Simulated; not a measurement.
# Er4As4Te4, PBE: a self-consistent calculation at fixed positions

Program: an electronic-structure code (development build), plane waves with its own PAW datasets. The cell matches entry 4321154 of the Crystallography Open Database, at 0.989 times its volume per atom.

## Input

Lengths are in Å, energies in eV and positions fractional. Keys for the starting density, mixing and convergence are left out.

```yaml
crystal:
  lattice:
    - [7.421181, 0.0, 0.0]
    - [0.0, 3.993476, 0.0]
    - [0.0, 0.0, 9.720335]
  atoms:
    - { symbol: Er, position: [0.23099, 0.25, 0.34094] }
    - { symbol: Er, position: [0.26901, 0.75, 0.84094] }
    - { symbol: Er, position: [0.73099, 0.25, 0.15906] }
    - { symbol: Er, position: [0.76901, 0.75, 0.65906] }
    - { symbol: As, position: [0.09734, 0.25, 0.03964] }
    - { symbol: As, position: [0.40266, 0.75, 0.53964] }
    - { symbol: As, position: [0.59734, 0.25, 0.46036] }
    - { symbol: As, position: [0.90266, 0.75, 0.96036] }
    - { symbol: Te, position: [0.08404, 0.25, 0.64834] }
    - { symbol: Te, position: [0.41596, 0.75, 0.14834] }
    - { symbol: Te, position: [0.58404, 0.25, 0.85166] }
    - { symbol: Te, position: [0.91596, 0.75, 0.35166] }
kpoints:
  mp_grid: { grid: [3, 5, 2], shift: [0.0, 0.5, 0.0] }
magnetization:
  spin_polarized: false
scf:
  occupations: { method: fermi_dirac }
  lower_state_search: "off"
hamiltonian:
  pseudopotentials: { kind: paw }
  xc: pbe
basis:
  ecutwfc: 420
```

## Result

- Free energy: -95700.8694 eV per cell, -7975.0725 eV per atom (its zero depends on the PAW datasets)
- Energy extrapolated to zero smearing: -95699.7668 eV per cell
- Valence electrons: 212
- k-points at the start of the run: 12
- Spin: not polarised

Electrons near each atom are the smooth valence density's integral over a sphere (radii in Å: Er 1.40, As 1.40, Te 1.40). The spheres may overlap, only waves up to 11 Å⁻¹ are summed, and the values aren't ionic charges.

| Atom | Electrons |
|---|---|
| Er 1 | 20.02 |
| Er 2 | 20.02 |
| Er 3 | 20.02 |
| Er 4 | 20.02 |
| As 5 | 14.03 |
| As 6 | 14.03 |
| As 7 | 14.03 |
| As 8 | 14.03 |
| Te 9 | 14.21 |
| Te 10 | 14.21 |
| Te 11 | 14.21 |
| Te 12 | 14.21 |

Long-wave Fourier components of the smooth valence density, as its integral over the cell times exp(-iG·r), in electrons:

| h k l | d, Å | Re | Im |
|---|---|---|---|
| 1 0 1 | 5.899 | 9.07 | 0.00 |
| 1 0 -1 | 5.899 | 9.07 | 0.00 |
| 0 0 2 | 4.860 | -0.81 | 0.00 |
| 1 0 2 | 4.066 | 26.2 | 0.00 |
| 1 0 -2 | 4.066 | -26.2 | 0.00 |
| 2 0 0 | 3.711 | -26.3 | 0.00 |
| 0 1 1 | 3.694 | -30.7 | 0.00 |
| 0 1 -1 | 3.694 | 30.7 | 0.00 |
| 2 0 1 | 3.467 | 6.90 | 0.00 |
| 2 0 -1 | 3.467 | -6.90 | 0.00 |
| 1 1 1 | 3.307 | 21.5 | 0.00 |
| 1 1 -1 | 3.307 | 21.5 | 0.00 |
| 1 -1 1 | 3.307 | -21.5 | 0.00 |
| 1 -1 -1 | 3.307 | -21.5 | 0.00 |

This state isn't known to be the ground state.
